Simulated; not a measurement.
# NOSH3, PBE: a self-consistent calculation at fixed positions

Program: an electronic-structure code (development build), plane waves with its own PAW datasets. The system is an isolated atom, molecule or cluster in a periodic box.

## Input

Lengths are in Å, energies in eV and positions fractional. Keys for the starting density, mixing and convergence are left out.

```yaml
crystal:
  lattice:
    - [9.025967, 0.0, 0.0]
    - [0.0, 9.302937, 0.0]
    - [0.0, 0.0, 11.235951]
  atoms:
    - { symbol: "N", position: [0.542808244, 0.498593802, 0.574993948] }
    - { symbol: O, position: [0.418147314, 0.487044822, 0.515431886] }
    - { symbol: S, position: [0.422954334, 0.405698089, 0.381857839] }
    - { symbol: H, position: [0.581852686, 0.594301911, 0.549370723] }
    - { symbol: H, position: [0.531435849, 0.503604725, 0.664097503] }
    - { symbol: H, position: [0.509702577, 0.517935422, 0.335902497] }
kpoints:
  mp_grid: { grid: [1, 1, 1], shift: [0.0, 0.0, 0.0] }
magnetization:
  spin_polarized: false
scf:
  occupations: { method: fermi_dirac }
  lower_state_search: "off"
hamiltonian:
  pseudopotentials: { kind: paw }
  xc: pbe
basis:
  ecutwfc: 420
```

## Result

- Free energy: -1897.9553 eV per cell, -316.3259 eV per atom (its zero depends on the PAW datasets)
- Energy extrapolated to zero smearing: -1897.9553 eV per cell
- Valence electrons: 20
- k-points at the start of the run: 1
- Spin: not polarised

Electrons near each atom are the smooth valence density's integral over a sphere (radii in Å: N 1.02, O 0.95, S 1.32, H 0.66). The spheres may overlap, only waves up to 11 Å⁻¹ are summed, and the values aren't ionic charges.

| Atom | Electrons |
|---|---|
| N 1 | 5.77 |
| O 2 | 6.01 |
| S 3 | 5.75 |
| H 4 | 1.01 |
| H 5 | 0.98 |
| H 6 | 0.72 |

Long-wave Fourier components of the smooth valence density, as its integral over the cell times exp(-iG·r), in electrons:

| h k l | d, Å | Re | Im |
|---|---|---|---|
| 0 0 1 | 11.236 | -16.3 | -0.81 |
| 0 1 0 | 9.303 | -17.7 | -3.08 |
| 1 0 0 | 9.026 | -17.0 | -3.47 |
| 0 1 1 | 7.166 | 12.7 | 2.25 |
| 0 1 -1 | 7.166 | 16.6 | 2.17 |
| 1 0 1 | 7.037 | 11.7 | 3.27 |
| 1 0 -1 | 7.037 | 16.0 | 2.53 |
| 1 1 0 | 6.478 | 13.6 | 5.38 |
| 1 -1 0 | 6.478 | 16.8 | 0.47 |
| 0 0 2 | 5.618 | 8.39 | -0.46 |
| 1 1 1 | 5.612 | -7.98 | -3.32 |
| 1 1 -1 | 5.612 | -14.6 | -5.27 |
| 1 -1 1 | 5.612 | -13.5 | -1.24 |
| 1 -1 -1 | 5.612 | -13.8 | -0.25 |

This state isn't known to be the ground state.
